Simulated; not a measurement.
# CuMg, PBE: a self-consistent calculation at fixed positions

Program: an electronic-structure code (development build), plane waves with its own PAW datasets. The system is an isolated atom, molecule or cluster in a periodic box.

## Input

Lengths are in Å, energies in eV and positions fractional. Keys for the starting density, mixing and convergence are left out.

```yaml
crystal:
  lattice:
    - [11.517652, 0.0, 0.0]
    - [0.0, 12.380623, 0.0]
    - [0.0, 0.0, 11.171896]
  atoms:
    - { symbol: Cu, position: [0.794131, 0.778706, 0.198879] }
    - { symbol: Mg, position: [0.859928, 0.592924, 0.038862] }
kpoints:
  mp_grid: { grid: [1, 1, 1], shift: [0.0, 0.0, 0.0] }
magnetization:
  spin_polarized: false
scf:
  occupations: { method: fermi_dirac }
  lower_state_search: "off"
hamiltonian:
  pseudopotentials: { kind: paw }
  xc: pbe
basis:
  ecutwfc: 420
```

## Result

- Free energy: -8544.7174 eV per cell, -4272.3587 eV per atom (its zero depends on the PAW datasets)
- Energy extrapolated to zero smearing: -8544.6465 eV per cell
- Valence electrons: 29
- k-points at the start of the run: 1
- Spin: not polarised

Electrons near each atom are the smooth valence density's integral over a sphere (radii in Å: Cu 1.40, Mg 1.40). The spheres may overlap, only waves up to 11 Å⁻¹ are summed, and the values aren't ionic charges.

| Atom | Electrons |
|---|---|
| Cu 1 | 17.99 |
| Mg 2 | 8.65 |

Long-wave Fourier components of the smooth valence density, as its integral over the cell times exp(-iG·r), in electrons:

| h k l | d, Å | Re | Im |
|---|---|---|---|
| 0 1 0 | 12.381 | -4.62 | 23.7 |
| 1 0 0 | 11.518 | 11.2 | 25.3 |
| 0 0 1 | 11.172 | 15.1 | -20.0 |
| 1 1 0 | 8.433 | -25.3 | 5.39 |
| 1 -1 0 | 8.433 | 17.3 | -11.0 |
| 0 1 1 | 8.294 | 12.0 | 9.41 |
| 0 1 -1 | 8.294 | -24.8 | 11.9 |
| 1 0 1 | 8.019 | 25.6 | 6.28 |
| 1 0 -1 | 8.019 | -11.1 | 18.6 |
| 1 1 1 | 6.731 | -6.54 | 17.3 |
| 1 1 -1 | 6.731 | -20.3 | -17.4 |
| 1 -1 1 | 6.731 | 0.89 | -25.9 |
| 1 -1 -1 | 6.731 | 8.60 | 7.57 |
| 0 2 0 | 6.190 | -13.2 | -1.89 |

This state isn't known to be the ground state.
